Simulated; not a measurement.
# B2N3Ce3Ni2, PBE: a self-consistent calculation at fixed positions

Program: an electronic-structure code (development build), plane waves with its own PAW datasets. The cell is a slab in vacuum. It was generated, and needn't be a real material.

## Input

Lengths are in Å, energies in eV and positions fractional. Keys for the starting density, mixing and convergence are left out.

```yaml
crystal:
  lattice:
    - [3.702658, 0.0, 0.0]
    - [1.541195, 10.085076, 0.0]
    - [0.0, 0.0, 20.3288405]
  atoms:
    - { symbol: B, position: [0.124533, 0.639028, 0.51380267] }
    - { symbol: B, position: [0.777482, 0.38965, 0.42703171] }
    - { symbol: "N", position: [0.139533, 0.793212, 0.49186012] }
    - { symbol: "N", position: [0.922364, 0.237203, 0.4539547] }
    - { symbol: Ce, position: [0.369809, 0.284395, 0.53825348] }
    - { symbol: Ce, position: [0.594819, 0.798506, 0.58187483] }
    - { symbol: "N", position: [0.483394, 0.052809, 0.5671218] }
    - { symbol: Ce, position: [0.944392, 0.02147, 0.46961839] }
    - { symbol: Ni, position: [0.729578, 0.549141, 0.52992562] }
    - { symbol: Ni, position: [0.291254, 0.485601, 0.41812518] }
kpoints:
  mp_grid: { grid: [5, 2, 1], shift: [0.5, 0.5, 0.0] }
magnetization:
  spin_polarized: false
scf:
  occupations: { method: fermi_dirac, width: 0.0467 }
  lower_state_search: "off"
hamiltonian:
  pseudopotentials: { kind: paw }
  xc: pbe
efield:
  axis: 3
  dipole_correction: true
  amplitude: -0.273
basis:
  ecutwfc: 420
```

## Result

- Free energy: -32869.1870 eV per cell, -3286.9187 eV per atom (its zero depends on the PAW datasets)
- Energy extrapolated to zero smearing: -32869.1041 eV per cell
- Valence electrons: 93
- k-points at the start of the run: 5
- Spin: not polarised

Electrons near each atom are the smooth valence density's integral over a sphere (radii in Å: B 1.15, N 1.02, Ce 1.40, Ni 1.38). The spheres may overlap, only waves up to 11 Å⁻¹ are summed, and the values aren't ionic charges.

| Atom | Electrons |
|---|---|
| B 1 | 2.94 |
| B 2 | 2.76 |
| N 3 | 4.77 |
| N 4 | 4.84 |
| Ce 5 | 9.35 |
| Ce 6 | 9.36 |
| N 7 | 4.58 |
| Ce 8 | 9.44 |
| Ni 9 | 17.69 |
| Ni 10 | 17.44 |

Long-wave Fourier components of the smooth valence density, as its integral over the cell times exp(-iG·r), in electrons:

| h k l | d, Å | Re | Im |
|---|---|---|---|
| 0 0 1 | 20.329 | -86.1 | 0.23 |
| 0 0 2 | 10.164 | 67.4 | -0.58 |
| 0 1 0 | 10.085 | -20.2 | 0.57 |
| 0 1 1 | 9.034 | 12.4 | 6.79 |
| 0 1 -1 | 9.034 | 24.3 | -7.36 |
| 0 1 2 | 7.159 | -3.40 | -11.3 |
| 0 1 -2 | 7.159 | -23.3 | 10.7 |
| 0 0 3 | 6.776 | -42.8 | 1.49 |
| 0 1 3 | 5.625 | -4.29 | 10.3 |
| 0 1 -3 | 5.625 | 17.7 | -9.44 |
| 0 0 4 | 5.082 | 18.6 | -3.41 |
| 0 2 0 | 5.043 | 18.3 | -2.00 |
| 0 2 1 | 4.894 | -14.5 | -5.85 |
| 0 2 -1 | 4.894 | -18.8 | 11.5 |

This state isn't known to be the ground state.
